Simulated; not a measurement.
# La2As2O8, BLYP: a self-consistent calculation at fixed positions

Program: an electronic-structure code (development build), plane waves with its own PAW datasets. The cell is a known structure type with other elements put in, then strained and with its atoms displaced. It was generated, and needn't be a real material.

## Input

Lengths are in Å, energies in eV and positions fractional. Keys for the starting density, mixing and convergence are left out.

```yaml
crystal:
  lattice:
    - [-3.682894, 3.674511, 3.304096]
    - [3.608262, -3.563343, 3.099891]
    - [3.527706, 3.408155, -3.181917]
  atoms:
    - { symbol: La, position: [0.0316, 0.023302, 0.029566] }
    - { symbol: La, position: [0.742072, 0.240008, 0.503371] }
    - { symbol: As, position: [0.499049, 0.485049, 0.990219] }
    - { symbol: As, position: [0.256332, 0.748157, 0.526824] }
    - { symbol: O, position: [0.465651, 0.303079, 0.189499] }
    - { symbol: O, position: [0.046081, 0.364279, 0.318906] }
    - { symbol: O, position: [0.158567, 0.305735, 0.836212] }
    - { symbol: O, position: [0.058996, 0.729173, 0.671545] }
    - { symbol: O, position: [0.258028, 0.938206, 0.334197] }
    - { symbol: O, position: [0.692524, 0.52502, 0.839083] }
    - { symbol: O, position: [0.639635, 0.957622, 0.685598] }
    - { symbol: O, position: [0.691282, 0.870542, 0.180856] }
kpoints:
  mp_grid: { grid: [4, 4, 4], shift: [0.0, 0.5, 0.5] }
magnetization:
  spin_polarized: false
scf:
  occupations: { method: gaussian, width: 0.0297 }
  lower_state_search: "off"
hamiltonian:
  pseudopotentials: { kind: paw }
  xc: blyp
basis:
  ecutwfc: 420
```

## Result

- Free energy: -26830.0941 eV per cell, -2235.8412 eV per atom (its zero depends on the PAW datasets)
- Energy extrapolated to zero smearing: -26830.0941 eV per cell
- Valence electrons: 100
- k-points at the start of the run: 32
- Spin: not polarised

Electrons near each atom are the smooth valence density's integral over a sphere (radii in Å: La 1.40, As 1.40, O 0.95). The spheres may overlap, only waves up to 11 Å⁻¹ are summed, and the values aren't ionic charges.

| Atom | Electrons |
|---|---|
| La 1 | 8.64 |
| La 2 | 8.51 |
| As 3 | 16.39 |
| As 4 | 15.75 |
| O 5 | 5.85 |
| O 6 | 5.77 |
| O 7 | 5.90 |
| O 8 | 5.85 |
| O 9 | 5.79 |
| O 10 | 5.85 |
| O 11 | 5.74 |
| O 12 | 5.75 |

Long-wave Fourier components of the smooth valence density, as its integral over the cell times exp(-iG·r), in electrons:

| h k l | d, Å | Re | Im |
|---|---|---|---|
| 1 -1 0 | 5.133 | 1.75 | -0.61 |
| 0 0 1 | 4.917 | 0.31 | 0.98 |
| 1 0 0 | 4.828 | -5.75 | -6.87 |
| 1 0 -1 | 4.816 | -6.41 | 5.92 |
| 0 1 0 | 4.711 | -4.08 | 2.36 |
| 0 1 -1 | 4.668 | -3.71 | -5.10 |
| 1 -1 -1 | 3.565 | 40.1 | 1.14 |
| 1 -1 1 | 3.537 | 40.3 | -3.27 |
| 1 1 -1 | 3.200 | 0.31 | -2.80 |
| 2 -1 -1 | 2.933 | -12.3 | -13.8 |
| 2 -1 0 | 2.928 | -14.9 | 11.7 |
| 1 -2 0 | 2.850 | -14.4 | 17.1 |
| 1 -2 1 | 2.833 | -16.0 | -11.7 |
| 1 0 1 | 2.824 | -12.2 | 10.8 |

This state isn't known to be the ground state.
